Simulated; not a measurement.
# Cu2Yb2Ge2, PBE: a self-consistent calculation at fixed positions

Program: an electronic-structure code (development build), plane waves with its own PAW datasets. The cell matches entry 1535248 of the Crystallography Open Database, at 1.001 times its volume per atom.

## Input

Lengths are in Å, energies in eV and positions fractional. Keys for the starting density, mixing and convergence are left out.

```yaml
crystal:
  lattice:
    - [2.107202, 3.649776, 0.0]
    - [-2.107202, 3.649776, 0.0]
    - [0.0, 0.0, 7.040343]
  atoms:
    - { symbol: Cu, position: [0.3333, 0.3334, 0.7119] }
    - { symbol: Cu, position: [0.6666, 0.6667, 0.2119] }
    - { symbol: Yb, position: [0.0, 0.0, 0.0] }
    - { symbol: Yb, position: [0.0, 0.0, 0.5] }
    - { symbol: Ge, position: [0.3333, 0.3334, 0.2752] }
    - { symbol: Ge, position: [0.6666, 0.6667, 0.7752] }
kpoints:
  mp_grid: { grid: [5, 5, 3], shift: [0.0, 0.0, 0.5] }
magnetization:
  spin_polarized: false
scf:
  occupations: { method: fermi_dirac }
  lower_state_search: "off"
hamiltonian:
  pseudopotentials: { kind: paw }
  xc: pbe
basis:
  ecutwfc: 420
```

## Result

- Free energy: -49433.4429 eV per cell, -8238.9072 eV per atom (its zero depends on the PAW datasets)
- Energy extrapolated to zero smearing: -49433.2890 eV per cell
- Valence electrons: 114
- k-points at the start of the run: 24
- Spin: not polarised

Electrons near each atom are the smooth valence density's integral over a sphere (radii in Å: Cu 1.40, Yb 1.40, Ge 1.40). The spheres may overlap, only waves up to 11 Å⁻¹ are summed, and the values aren't ionic charges.

| Atom | Electrons |
|---|---|
| Cu 1 | 18.78 |
| Cu 2 | 18.78 |
| Yb 3 | 22.13 |
| Yb 4 | 22.13 |
| Ge 5 | 13.22 |
| Ge 6 | 13.22 |

Long-wave Fourier components of the smooth valence density, as its integral over the cell times exp(-iG·r), in electrons:

| h k l | d, Å | Re | Im |
|---|---|---|---|
| 0 1 0 | 3.650 | 9.87 | 0.01 |
| 1 0 0 | 3.650 | 9.87 | -0.01 |
| 1 1 0 | 3.650 | 9.88 | 0.00 |
| 0 0 2 | 3.520 | -11.9 | -7.73 |
| 0 1 1 | 3.240 | 8.02 | 8.98 |
| 0 1 -1 | 3.240 | -8.01 | 8.99 |
| 1 0 1 | 3.240 | 8.01 | 8.99 |
| 1 0 -1 | 3.240 | -8.02 | 8.98 |
| 1 1 1 | 3.240 | -8.02 | -8.98 |
| 1 1 -1 | 3.240 | 8.02 | -8.98 |
| 0 1 2 | 2.534 | 49.4 | 3.41 |
| 0 1 -2 | 2.534 | 49.4 | -3.42 |
| 1 0 2 | 2.534 | 49.4 | 3.42 |
| 1 0 -2 | 2.534 | 49.4 | -3.41 |

This state isn't known to be the ground state.
